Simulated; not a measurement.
# B4Fe2H4, BLYP: a self-consistent calculation at fixed positions

Program: an electronic-structure code (development build), plane waves with its own PAW datasets. The cell is a known structure type with other elements put in, at an estimated volume. It was generated, and needn't be a real material.

## Input

Lengths are in Å, energies in eV and positions fractional. Keys for the starting density, mixing and convergence are left out.

```yaml
crystal:
  lattice:
    - [4.879654, 0.0, 0.0]
    - [0.0, 4.879654, 0.0]
    - [0.0, 0.0, 2.711681]
  atoms:
    - { symbol: B, position: [0.394, 0.894, 0.0] }
    - { symbol: B, position: [0.106, 0.394, 0.0] }
    - { symbol: B, position: [0.606, 0.106, 0.0] }
    - { symbol: B, position: [0.894, 0.606, 0.0] }
    - { symbol: Fe, position: [0.0, 0.0, 0.0] }
    - { symbol: Fe, position: [0.5, 0.5, 0.0] }
    - { symbol: H, position: [0.183, 0.683, 0.5] }
    - { symbol: H, position: [0.317, 0.183, 0.5] }
    - { symbol: H, position: [0.817, 0.317, 0.5] }
    - { symbol: H, position: [0.683, 0.817, 0.5] }
kpoints:
  mp_grid: { grid: [4, 4, 7], shift: [0.5, 0.5, 0.5] }
magnetization:
  spin_polarized: false
scf:
  occupations: { method: fermi_dirac, width: 0.1301 }
  lower_state_search: "off"
hamiltonian:
  pseudopotentials: { kind: paw }
  xc: blyp
basis:
  ecutwfc: 420
```

## Result

- Free energy: -9651.4137 eV per cell, -965.1414 eV per atom (its zero depends on the PAW datasets)
- Energy extrapolated to zero smearing: -9651.2550 eV per cell
- Valence electrons: 48
- k-points at the start of the run: 12
- Spin: not polarised

Electrons near each atom are the smooth valence density's integral over a sphere (radii in Å: B 1.15, Fe 1.40, H 0.66). The spheres may overlap, only waves up to 11 Å⁻¹ are summed, and the values aren't ionic charges.

| Atom | Electrons |
|---|---|
| B 1 | 3.30 |
| B 2 | 3.30 |
| B 3 | 3.30 |
| B 4 | 3.30 |
| Fe 5 | 16.40 |
| Fe 6 | 16.40 |
| H 7 | 0.53 |
| H 8 | 0.53 |
| H 9 | 0.53 |
| H 10 | 0.53 |

Long-wave Fourier components of the smooth valence density, as its integral over the cell times exp(-iG·r), in electrons:

| h k l | d, Å | Re | Im |
|---|---|---|---|
| 1 1 0 | 3.450 | 20.0 | 0.00 |
| 1 -1 0 | 3.450 | 20.0 | 0.00 |
| 0 0 1 | 2.712 | 24.5 | 0.00 |
| 0 2 0 | 2.440 | 19.7 | 0.00 |
| 2 0 0 | 2.440 | 19.7 | 0.00 |
| 1 2 0 | 2.182 | 0.40 | 0.00 |
| 1 -2 0 | 2.182 | -0.40 | 0.00 |
| 2 1 0 | 2.182 | -0.40 | 0.00 |
| 2 -1 0 | 2.182 | 0.40 | 0.00 |
| 1 1 1 | 2.132 | 16.4 | 0.00 |
| 1 1 -1 | 2.132 | 16.4 | 0.00 |
| 1 -1 1 | 2.132 | 16.4 | 0.00 |
| 1 -1 -1 | 2.132 | 16.4 | 0.00 |
| 0 2 1 | 1.814 | 16.6 | 0.00 |

This state isn't known to be the ground state.
